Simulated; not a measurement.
# Sb4In4, PBE: a self-consistent calculation at fixed positions

Program: an electronic-structure code (development build), plane waves with its own PAW datasets. The cell is a crystal's, with a point defect. It was generated, and needn't be a real material.

## Input

Lengths are in Å, energies in eV and positions fractional. Keys for the starting density, mixing and convergence are left out.

```yaml
crystal:
  lattice:
    - [5.849171, -0.099208, 0.055087]
    - [-0.093042, 5.532664, 0.198098]
    - [0.05908, 0.226535, 6.305684]
  atoms:
    - { symbol: Sb, position: [0.052921, 0.454178, 0.055901] }
    - { symbol: In, position: [0.005141, 0.476254, 0.556913] }
    - { symbol: Sb, position: [0.523103, 0.97142, 0.369341] }
    - { symbol: Sb, position: [0.472955, 0.994199, 0.867985] }
    - { symbol: In, position: [0.008297, 0.929451, 0.98229] }
    - { symbol: Sb, position: [0.001427, 0.966356, 0.508191] }
    - { symbol: In, position: [0.535965, 0.466404, 0.973196] }
    - { symbol: In, position: [0.533318, 0.471736, 0.516796] }
kpoints:
  mp_grid: { grid: [3, 3, 3], shift: [0.0, 0.5, 0.5] }
magnetization:
  spin_polarized: false
scf:
  occupations: { method: fermi_dirac }
  lower_state_search: "off"
hamiltonian:
  pseudopotentials: { kind: paw }
  xc: pbe
basis:
  ecutwfc: 420
```

## Result

- Free energy: -48327.6682 eV per cell, -6040.9585 eV per atom (its zero depends on the PAW datasets)
- Energy extrapolated to zero smearing: -48327.6043 eV per cell
- Valence electrons: 112
- k-points at the start of the run: 14
- Spin: not polarised

Electrons near each atom are the smooth valence density's integral over a sphere (radii in Å: Sb 1.40, In 1.40). The spheres may overlap, only waves up to 11 Å⁻¹ are summed, and the values aren't ionic charges.

| Atom | Electrons |
|---|---|
| Sb 1 | 13.18 |
| In 2 | 11.56 |
| Sb 3 | 13.08 |
| Sb 4 | 13.14 |
| In 5 | 11.55 |
| Sb 6 | 13.14 |
| In 7 | 11.53 |
| In 8 | 11.53 |

Long-wave Fourier components of the smooth valence density, as its integral over the cell times exp(-iG·r), in electrons:

| h k l | d, Å | Re | Im |
|---|---|---|---|
| 0 0 1 | 6.293 | -0.29 | 4.50 |
| 1 0 0 | 5.846 | 0.13 | -0.77 |
| 0 1 0 | 5.519 | 2.92 | 0.59 |
| 1 0 1 | 4.327 | 0.44 | -7.07 |
| 0 1 1 | 4.306 | -2.80 | -1.78 |
| 1 0 -1 | 4.239 | -1.36 | -4.51 |
| 1 -1 0 | 4.085 | -3.26 | -4.26 |
| 0 1 -1 | 4.009 | -3.68 | -0.78 |
| 1 1 0 | 3.945 | -3.69 | 2.06 |
| 1 -1 -1 | 3.489 | -8.75 | -4.20 |
| 1 1 1 | 3.446 | -1.87 | 5.79 |
| 1 -1 1 | 3.367 | 3.63 | 1.66 |
| 1 1 -1 | 3.248 | -4.34 | -2.55 |
| 0 0 2 | 3.146 | 43.4 | 8.98 |

This state isn't known to be the ground state.
